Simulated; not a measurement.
# Mn2PLi2, a composed functional: a self-consistent calculation at fixed positions

Program: an electronic-structure code (development build), plane waves with its own PAW datasets. The cell is a crystal's, with a point defect. It was generated, and needn't be a real material.

## Input

Lengths are in Å, energies in eV and positions fractional. Keys for the starting density, mixing and convergence are left out.

```yaml
crystal:
  lattice:
    - [4.15233, -0.032111, 0.071206]
    - [-0.032111, 4.125751, 0.015463]
    - [0.102631, 0.022287, 6.050078]
  atoms:
    - { symbol: Mn, position: [0.011956, 0.017555, 0.00165] }
    - { symbol: Mn, position: [0.516797, 0.494087, 0.001586] }
    - { symbol: P, position: [0.014135, 0.456687, 0.768755] }
    - { symbol: Li, position: [0.992649, 0.984232, 0.519477] }
    - { symbol: Li, position: [0.480051, 0.483777, 0.505902] }
kpoints:
  mp_grid: { grid: [4, 4, 3], shift: [0.5, 0.5, 0.0] }
magnetization:
  spin_polarized: false
scf:
  occupations: { method: fermi_dirac, width: 0.0157 }
  lower_state_search: "off"
hamiltonian:
  pseudopotentials: { kind: paw }
  xc: { exchange: r2scan, correlation: pbe }
basis:
  ecutwfc: 500
```

## Result

- Free energy: -8971.2582 eV per cell, -1794.2516 eV per atom (its zero depends on the PAW datasets)
- Energy extrapolated to zero smearing: -8971.2549 eV per cell
- Valence electrons: 41
- k-points at the start of the run: 24
- Spin: not polarised

Electrons near each atom are the smooth valence density's integral over a sphere (radii in Å: Mn 1.40, P 1.39, Li 1.40). The spheres may overlap, only waves up to 11 Å⁻¹ are summed, and the values aren't ionic charges.

| Atom | Electrons |
|---|---|
| Mn 1 | 14.11 |
| Mn 2 | 14.03 |
| P 3 | 4.67 |
| Li 4 | 2.57 |
| Li 5 | 2.54 |

Long-wave Fourier components of the smooth valence density, as its integral over the cell times exp(-iG·r), in electrons:

| h k l | d, Å | Re | Im |
|---|---|---|---|
| 0 0 1 | 6.047 | 22.6 | 4.02 |
| 1 0 0 | 4.150 | 3.06 | -0.08 |
| 0 1 0 | 4.125 | -2.93 | -2.64 |
| 1 0 1 | 3.478 | 0.42 | 3.06 |
| 0 1 1 | 3.420 | 0.41 | -3.78 |
| 0 1 -1 | 3.396 | -0.80 | 0.29 |
| 1 0 -1 | 3.369 | -0.02 | -1.93 |
| 0 0 2 | 3.024 | 22.3 | -0.57 |
| 1 -1 0 | 2.949 | 22.3 | -0.48 |
| 1 1 0 | 2.903 | 21.8 | -2.24 |
| 1 -1 1 | 2.670 | 15.0 | -1.91 |
| 1 1 1 | 2.648 | 15.5 | -4.08 |
| 1 -1 -1 | 2.631 | 15.8 | 0.01 |
| 1 1 -1 | 2.588 | 15.0 | -2.13 |

This state isn't known to be the ground state.
